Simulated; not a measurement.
# Pt3S4K2, r2SCAN: a self-consistent calculation at fixed positions

Program: an electronic-structure code (development build), plane waves with its own PAW datasets. The cell is a known structure type with other elements put in, then strained and with its atoms displaced. It was generated, and needn't be a real material.

## Input

Lengths are in Å, energies in eV and positions fractional. Keys for the starting density, mixing and convergence are left out.

```yaml
crystal:
  lattice:
    - [-5.345265, -0.098121, 3.193246]
    - [5.27926, -0.012623, 3.08107]
    - [0.020533, 6.535712, 3.019308]
  atoms:
    - { symbol: Pt, position: [0.993552, 0.004524, 0.996525] }
    - { symbol: S, position: [0.689874, 0.990672, 0.249584] }
    - { symbol: S, position: [0.276869, 0.914504, 0.812733] }
    - { symbol: S, position: [0.98658, 0.291456, 0.773395] }
    - { symbol: S, position: [0.078138, 0.757037, 0.218147] }
    - { symbol: Pt, position: [0.98228, 0.479385, 0.01185] }
    - { symbol: Pt, position: [0.490464, 0.964196, 0.997113] }
    - { symbol: K, position: [0.681343, 0.716525, 0.683111] }
    - { symbol: K, position: [0.32991, 0.336524, 0.32175] }
kpoints:
  mp_grid: { grid: [4, 4, 3], shift: [0.5, 0.5, 0.0] }
magnetization:
  spin_polarized: false
scf:
  occupations: { method: cold, width: 0.0155 }
  lower_state_search: "off"
hamiltonian:
  pseudopotentials: { kind: paw }
  xc: r2scan
basis:
  ecutwfc: 500
```

## Result

- Free energy: -44324.0606 eV per cell, -4924.8956 eV per atom (its zero depends on the PAW datasets)
- Energy extrapolated to zero smearing: -44324.0606 eV per cell
- Valence electrons: 96
- k-points at the start of the run: 24
- Spin: not polarised

Electrons near each atom are the smooth valence density's integral over a sphere (radii in Å: Pt 1.40, S 1.32, K 1.40). The spheres may overlap, only waves up to 11 Å⁻¹ are summed, and the values aren't ionic charges.

| Atom | Electrons |
|---|---|
| Pt 1 | 17.54 |
| S 2 | 5.52 |
| S 3 | 6.06 |
| S 4 | 5.74 |
| S 5 | 5.64 |
| Pt 6 | 17.23 |
| Pt 7 | 17.51 |
| K 8 | 7.82 |
| K 9 | 7.80 |

Long-wave Fourier components of the smooth valence density, as its integral over the cell times exp(-iG·r), in electrons:

| h k l | d, Å | Re | Im |
|---|---|---|---|
| 0 0 1 | 6.587 | 45.4 | -0.83 |
| 1 -1 0 | 5.311 | -9.08 | 6.80 |
| 1 0 0 | 5.106 | 14.6 | -0.37 |
| 0 1 0 | 4.997 | 16.8 | 4.53 |
| 1 0 1 | 4.968 | 13.2 | 0.25 |
| 0 1 1 | 4.920 | 13.0 | 3.21 |
| 1 -1 -1 | 4.166 | -18.3 | 1.17 |
| 1 -1 1 | 4.103 | -21.5 | 1.65 |
| 1 0 -1 | 3.486 | 19.9 | -0.83 |
| 0 1 -1 | 3.433 | 19.1 | 0.12 |
| 0 1 2 | 3.358 | 18.2 | 1.85 |
| 1 0 2 | 3.357 | 20.1 | -1.49 |
| 0 0 2 | 3.294 | 17.3 | 1.32 |
| 1 1 1 | 3.135 | 9.67 | -7.79 |

This state isn't known to be the ground state.
